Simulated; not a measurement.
# MoOsRb2F6, PBE: a self-consistent calculation at fixed positions

Program: an electronic-structure code (development build), plane waves with its own PAW datasets. The cell is a known structure type with other elements put in, at an estimated volume. It was generated, and needn't be a real material.

## Input

Lengths are in Å, energies in eV and positions fractional. Keys for the starting density, mixing and convergence are left out.

```yaml
crystal:
  lattice:
    - [0.0, 4.33744, 4.33744]
    - [4.33744, 0.0, 4.33744]
    - [4.33744, 4.33744, 0.0]
  atoms:
    - { symbol: Mo, position: [0.0, 0.0, 0.0], spin: 2.0 }
    - { symbol: Os, position: [0.5, 0.5, 0.5], spin: -2.0 }
    - { symbol: Rb, position: [0.25, 0.25, 0.25] }
    - { symbol: Rb, position: [0.75, 0.75, 0.75] }
    - { symbol: F, position: [0.773, 0.227, 0.227] }
    - { symbol: F, position: [0.227, 0.773, 0.227] }
    - { symbol: F, position: [0.227, 0.773, 0.773] }
    - { symbol: F, position: [0.773, 0.227, 0.773] }
    - { symbol: F, position: [0.227, 0.227, 0.773] }
    - { symbol: F, position: [0.773, 0.773, 0.227] }
kpoints:
  mp_grid: { grid: [4, 4, 4], shift: [0.0, 0.0, 0.0] }
magnetization:
  spin_polarized: true
  magnetic_field: 7.09
scf:
  occupations: { method: fermi_dirac }
hamiltonian:
  pseudopotentials: { kind: paw }
  xc: pbe
basis:
  ecutwfc: 420
```

## Result

- Free energy: -27723.9457 eV per cell, -2772.3946 eV per atom (its zero depends on the PAW datasets)
- Energy extrapolated to zero smearing: -27723.8513 eV per cell
- Valence electrons: 90
- k-points at the start of the run: 8
- Spin: collinear
- Total spin moment of the cell: about 0.1 μB

Electrons near each atom are the smooth valence density's integral over a sphere (radii in Å: Mo 1.40, Os 1.40, Rb 1.40, F 0.96). The spheres may overlap, only waves up to 11 Å⁻¹ are summed, and the values aren't ionic charges. The spin moments are the program's own, from other spheres that don't overlap.

| Atom | Electrons | Spin moment, μB |
|---|---|---|
| Mo 1 | 13.37 | -1.37 |
| Os 2 | 14.41 | 1.94 |
| Rb 3 | 7.46 | 0.00 |
| Rb 4 | 7.46 | 0.00 |
| F 5 | 6.74 | -0.02 |
| F 6 | 6.74 | -0.02 |
| F 7 | 6.74 | -0.02 |
| F 8 | 6.74 | -0.02 |
| F 9 | 6.74 | -0.02 |
| F 10 | 6.74 | -0.02 |

Long-wave Fourier components of the smooth valence density, as its integral over the cell times exp(-iG·r), in electrons:

| h k l | d, Å | Re | Im |
|---|---|---|---|
| 0 0 1 | 5.008 | 3.59 | 0.00 |
| 0 1 0 | 5.008 | 3.59 | 0.00 |
| 1 0 0 | 5.008 | 3.59 | 0.00 |
| 1 1 1 | 5.008 | 3.59 | 0.00 |
| 0 1 1 | 4.337 | 23.3 | 0.00 |
| 1 0 1 | 4.337 | 23.3 | 0.00 |
| 1 1 0 | 4.337 | 23.3 | 0.00 |
| 0 1 -1 | 3.067 | 15.6 | 0.00 |
| 1 0 -1 | 3.067 | 15.6 | 0.00 |
| 1 1 2 | 3.067 | 15.6 | 0.00 |
| 1 2 1 | 3.067 | 15.6 | 0.00 |
| 1 -1 0 | 3.067 | 15.6 | 0.00 |
| 2 1 1 | 3.067 | 15.6 | 0.00 |
| 0 1 2 | 2.616 | -2.60 | 0.00 |

This state isn't known to be the ground state.
